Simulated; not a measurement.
# LuSe2K, r2SCAN: a self-consistent calculation at fixed positions

Program: an electronic-structure code (development build), plane waves with its own PAW datasets. The cell is a known structure type with other elements put in, at an estimated volume. It was generated, and needn't be a real material.

## Input

Lengths are in Å, energies in eV and positions fractional. Keys for the starting density, mixing and convergence are left out.

```yaml
crystal:
  lattice:
    - [2.015205, 3.490429, 0.0]
    - [-2.015205, 3.490429, 0.0]
    - [0.0, -2.326953, 7.687841]
  atoms:
    - { symbol: Lu, position: [0.5, 0.5, 0.5] }
    - { symbol: Se, position: [0.2303, 0.2303, 0.6909] }
    - { symbol: Se, position: [0.7697, 0.7697, 0.3091] }
    - { symbol: K, position: [0.0, 0.0, 0.0] }
kpoints:
  mp_grid: { grid: [5, 5, 3], shift: [0.0, 0.0, 0.5] }
magnetization:
  spin_polarized: false
scf:
  occupations: { method: gaussian, width: 0.2183 }
  lower_state_search: "off"
hamiltonian:
  pseudopotentials: { kind: paw }
  xc: r2scan
basis:
  ecutwfc: 500
```

## Result

- Free energy: -27250.2576 eV per cell, -6812.5644 eV per atom (its zero depends on the PAW datasets)
- Energy extrapolated to zero smearing: -27250.2576 eV per cell
- Valence electrons: 66
- k-points at the start of the run: 24
- Spin: not polarised

Electrons near each atom are the smooth valence density's integral over a sphere (radii in Å: Lu 1.40, Se 1.40, K 1.40). The spheres may overlap, only waves up to 11 Å⁻¹ are summed, and the values aren't ionic charges.

| Atom | Electrons |
|---|---|
| Lu 1 | 22.86 |
| Se 2 | 15.23 |
| Se 3 | 15.23 |
| K 4 | 7.81 |

Long-wave Fourier components of the smooth valence density, as its integral over the cell times exp(-iG·r), in electrons:

| h k l | d, Å | Re | Im |
|---|---|---|---|
| 0 0 1 | 7.688 | -26.2 | 0.00 |
| 0 0 2 | 3.844 | 6.78 | 0.00 |
| 1 1 -1 | 3.451 | -9.83 | 0.00 |
| 0 1 0 | 3.451 | -9.83 | 0.00 |
| 1 0 0 | 3.451 | -9.83 | 0.00 |
| 1 1 0 | 3.341 | 0.95 | 0.00 |
| 0 1 -1 | 3.341 | 0.95 | 0.00 |
| 1 0 -1 | 3.341 | 0.95 | 0.00 |
| 0 1 1 | 2.986 | 41.4 | 0.00 |
| 1 0 1 | 2.986 | 41.4 | 0.00 |
| 1 1 -2 | 2.986 | 41.4 | 0.00 |
| 1 1 1 | 2.783 | 0.35 | 0.00 |
| 0 1 -2 | 2.783 | 0.35 | 0.00 |
| 1 0 -2 | 2.783 | 0.35 | 0.00 |

This state isn't known to be the ground state.
